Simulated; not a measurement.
# H4, PBE: a self-consistent calculation at fixed positions

Program: an electronic-structure code (development build), plane waves with its own PAW datasets. The cell is a known structure type with other elements put in, then strained and with its atoms displaced. It was generated, and needn't be a real material.

## Input

Lengths are in Å, energies in eV and positions fractional. Keys for the starting density, mixing and convergence are left out.

```yaml
crystal:
  lattice:
    - [1.010012, 1.767671, -0.008884]
    - [-1.047351, 1.789229, 0.000315]
    - [-0.029788, -0.016021, 6.662999]
  atoms:
    - { symbol: H, position: [0.98977, 0.960616, 0.012095] }
    - { symbol: H, position: [0.981497, 0.973372, 0.524442] }
    - { symbol: H, position: [0.294084, 0.31916, 0.759157] }
    - { symbol: H, position: [0.623618, 0.612606, 0.252212] }
kpoints:
  mp_grid: { grid: [10, 10, 3], shift: [0.0, 0.5, 0.0] }
magnetization:
  spin_polarized: false
scf:
  occupations: { method: fermi_dirac, width: 0.0236 }
  lower_state_search: "off"
hamiltonian:
  pseudopotentials: { kind: paw }
  xc: pbe
basis:
  ecutwfc: 420
```

## Result

- Free energy: -57.0198 eV per cell, -14.2549 eV per atom (its zero depends on the PAW datasets)
- Energy extrapolated to zero smearing: -57.0187 eV per cell
- Valence electrons: 4
- k-points at the start of the run: 150
- Spin: not polarised

Electrons near each atom are the smooth valence density's integral over a sphere (radii in Å: H 0.66). The spheres may overlap, only waves up to 11 Å⁻¹ are summed, and the values aren't ionic charges.

| Atom | Electrons |
|---|---|
| H 1 | 0.42 |
| H 2 | 0.42 |
| H 3 | 0.42 |
| H 4 | 0.42 |

Long-wave Fourier components of the smooth valence density, as its integral over the cell times exp(-iG·r), in electrons:

| h k l | d, Å | Re | Im |
|---|---|---|---|
| 0 0 1 | 6.663 | 0.05 | 0.06 |
| 0 0 2 | 3.331 | -0.03 | -0.21 |
| 0 0 3 | 2.221 | -0.02 | 0.10 |
| 0 1 0 | 1.797 | 0.18 | 0.04 |
| 1 1 0 | 1.778 | 0.29 | 0.06 |
| 1 0 0 | 1.765 | 0.23 | -0.02 |
| 0 1 1 | 1.737 | 0.33 | 0.10 |
| 0 1 -1 | 1.733 | -0.34 | -0.08 |
| 1 1 -1 | 1.720 | 0.35 | 0.18 |
| 1 1 1 | 1.716 | -0.36 | -0.15 |
| 1 0 -1 | 1.710 | -0.35 | -0.13 |
| 1 0 1 | 1.702 | 0.34 | 0.09 |
| 0 0 4 | 1.666 | 0.74 | -0.23 |
| 0 1 2 | 1.585 | 0.57 | 0.02 |

This state isn't known to be the ground state.
